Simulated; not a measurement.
# Cu4O4Pb2, PBE: a self-consistent calculation at fixed positions

Program: an electronic-structure code (development build), plane waves with its own PAW datasets. The cell is a known structure type with other elements put in, then strained and with its atoms displaced. It was generated, and needn't be a real material.

## Input

Lengths are in Å, energies in eV and positions fractional. Keys for the starting density, mixing and convergence are left out.

```yaml
crystal:
  lattice:
    - [2.70851, 4.199341, 3.063204]
    - [5.835904, 0.061683, -0.095196]
    - [-2.620124, 4.052353, -2.94387]
  atoms:
    - { symbol: Cu, position: [0.008503, 0.512852, 0.509134] }
    - { symbol: Cu, position: [0.012172, 0.007527, 0.487953] }
    - { symbol: O, position: [0.631398, 0.887544, 0.759818] }
    - { symbol: O, position: [0.240818, 0.648117, 0.151534] }
    - { symbol: O, position: [0.343777, 0.13732, 0.230731] }
    - { symbol: O, position: [0.727979, 0.390842, 0.86008] }
    - { symbol: Pb, position: [0.385657, 0.733998, 0.866995] }
    - { symbol: Pb, position: [0.632887, 0.245199, 0.11006] }
    - { symbol: Cu, position: [0.507129, 0.998348, 0.500131] }
    - { symbol: Cu, position: [0.003018, 0.508543, 0.018202] }
kpoints:
  mp_grid: { grid: [4, 4, 4], shift: [0.5, 0.5, 0.5] }
magnetization:
  spin_polarized: false
scf:
  occupations: { method: fermi_dirac }
  lower_state_search: "off"
hamiltonian:
  pseudopotentials: { kind: paw }
  xc: pbe
basis:
  ecutwfc: 420
```

## Result

- Free energy: -52577.5114 eV per cell, -5257.7511 eV per atom (its zero depends on the PAW datasets)
- Energy extrapolated to zero smearing: -52577.5109 eV per cell
- Valence electrons: 128
- k-points at the start of the run: 32
- Spin: not polarised

Electrons near each atom are the smooth valence density's integral over a sphere (radii in Å: Cu 1.40, O 0.95, Pb 1.40). The spheres may overlap, only waves up to 11 Å⁻¹ are summed, and the values aren't ionic charges.

| Atom | Electrons |
|---|---|
| Cu 1 | 18.44 |
| Cu 2 | 18.57 |
| O 3 | 5.70 |
| O 4 | 5.71 |
| O 5 | 5.64 |
| O 6 | 5.71 |
| Pb 7 | 12.24 |
| Pb 8 | 12.15 |
| Cu 9 | 18.55 |
| Cu 10 | 18.47 |

Long-wave Fourier components of the smooth valence density, as the integral over the cell of the density times exp(-iG·r), in electrons:

| h k l | d, Å | Re | Im |
|---|---|---|---|
| 1 0 0 | 4.971 | 11.6 | -1.48 |
| 0 0 1 | 4.832 | -11.2 | -1.35 |
| 1 1 0 | 4.802 | -20.9 | 1.89 |
| 0 1 -1 | 4.696 | -21.9 | 0.40 |
| 0 1 0 | 4.429 | -0.44 | 1.89 |
| 1 0 1 | 4.124 | -17.5 | -2.56 |
| 1 1 -1 | 4.008 | 0.76 | 0.66 |
| 1 0 -1 | 3.046 | -1.79 | 6.14 |
| 1 -1 1 | 3.023 | -22.3 | -1.42 |
| 1 1 1 | 3.013 | 21.8 | 0.73 |
| 2 1 0 | 2.928 | -4.58 | 1.50 |
| 1 2 -1 | 2.903 | 3.26 | 6.52 |
| 0 1 -2 | 2.824 | 4.70 | -5.76 |
| 1 -1 0 | 2.677 | -41.1 | -0.52 |

This state isn't known to be the ground state.
